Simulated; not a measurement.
# OsYBa2O6, PBE +U: a self-consistent calculation at fixed positions

Program: an electronic-structure code (development build), plane waves with its own PAW datasets. The cell is a known structure type with other elements put in, at an estimated volume. It was generated, and needn't be a real material.

## Input

Lengths are in Å, energies in eV and positions fractional. Keys for the starting density, mixing and convergence are left out.

```yaml
crystal:
  lattice:
    - [0.0, 4.20967343, 4.20967343]
    - [4.20967343, 0.0, 4.20967343]
    - [4.20967343, 4.20967343, 0.0]
  atoms:
    - { symbol: Os, position: [0.0, 0.0, 0.0], spin: 2.0 }
    - { symbol: "Y", position: [0.5, 0.5, 0.5] }
    - { symbol: Ba, position: [0.25, 0.25, 0.25] }
    - { symbol: Ba, position: [0.75, 0.75, 0.75] }
    - { symbol: O, position: [0.764866151, 0.235133849, 0.235133849] }
    - { symbol: O, position: [0.235133849, 0.764866151, 0.764866151] }
    - { symbol: O, position: [0.235133849, 0.764866151, 0.235133849] }
    - { symbol: O, position: [0.764866151, 0.235133849, 0.764866151] }
    - { symbol: O, position: [0.235133849, 0.235133849, 0.764866151] }
    - { symbol: O, position: [0.764866151, 0.764866151, 0.235133849] }
kpoints:
  mp_grid: { grid: [4, 4, 4], shift: [0.0, 0.0, 0.0] }
magnetization:
  spin_polarized: true
scf:
  occupations: { method: fermi_dirac }
hamiltonian:
  pseudopotentials: { kind: paw }
  xc: pbe
  hubbard:
    sites: [{ species: Os, l: d, u_eff: 1.02 }]
    projectors: all-electron-ortho-atomic
basis:
  ecutwfc: 420
```

## Result

- Free energy: -30546.0434 eV per cell, -3054.6043 eV per atom (its zero depends on the PAW datasets)
- Energy extrapolated to zero smearing: -30546.0316 eV per cell
- Valence electrons: 83
- k-points at the start of the run: 8
- Spin: collinear
- Total spin moment of the cell: about 2.9 μB

Electrons near each atom are the smooth valence density's integral over a sphere (radii in Å: Os 1.40, Y 1.40, Ba 1.40, O 0.95). The spheres may overlap, only waves up to 11 Å⁻¹ are summed, and the values aren't ionic charges. The spin moments are the program's own, from other spheres that don't overlap.

| Atom | Electrons | Spin moment, μB |
|---|---|---|
| Os 1 | 15.36 | 1.32 |
| Y 2 | 9.17 | 0.01 |
| Ba 3 | 7.36 | 0.01 |
| Ba 4 | 7.36 | 0.01 |
| O 5 | 5.70 | 0.11 |
| O 6 | 5.70 | 0.11 |
| O 7 | 5.70 | 0.11 |
| O 8 | 5.70 | 0.11 |
| O 9 | 5.70 | 0.11 |
| O 10 | 5.70 | 0.11 |

Eigenvalues of the Hubbard occupation matrices (spin up; spin down):

- Os 1 5d: 0.46 0.46 0.98 0.98 0.98; 0.36 0.36 0.36 0.42 0.42

Long-wave Fourier components of the smooth valence density, as its integral over the cell times exp(-iG·r), in electrons:

| h k l | d, Å | Re | Im |
|---|---|---|---|
| 0 0 1 | 4.861 | 7.55 | 0.00 |
| 0 1 0 | 4.861 | 7.55 | 0.00 |
| 1 0 0 | 4.861 | 7.55 | 0.00 |
| 1 1 1 | 4.861 | 7.55 | 0.00 |
| 0 1 1 | 4.210 | 18.4 | 0.00 |
| 1 0 1 | 4.210 | 18.4 | 0.00 |
| 1 1 0 | 4.210 | 18.4 | 0.00 |
| 0 1 -1 | 2.977 | 12.0 | 0.00 |
| 1 0 -1 | 2.977 | 12.0 | 0.00 |
| 1 1 2 | 2.977 | 12.0 | 0.00 |
| 1 2 1 | 2.977 | 12.0 | 0.00 |
| 1 -1 0 | 2.977 | 12.0 | 0.00 |
| 2 1 1 | 2.977 | 12.0 | 0.00 |
| 0 1 2 | 2.538 | 2.33 | 0.00 |

This state isn't known to be the ground state.
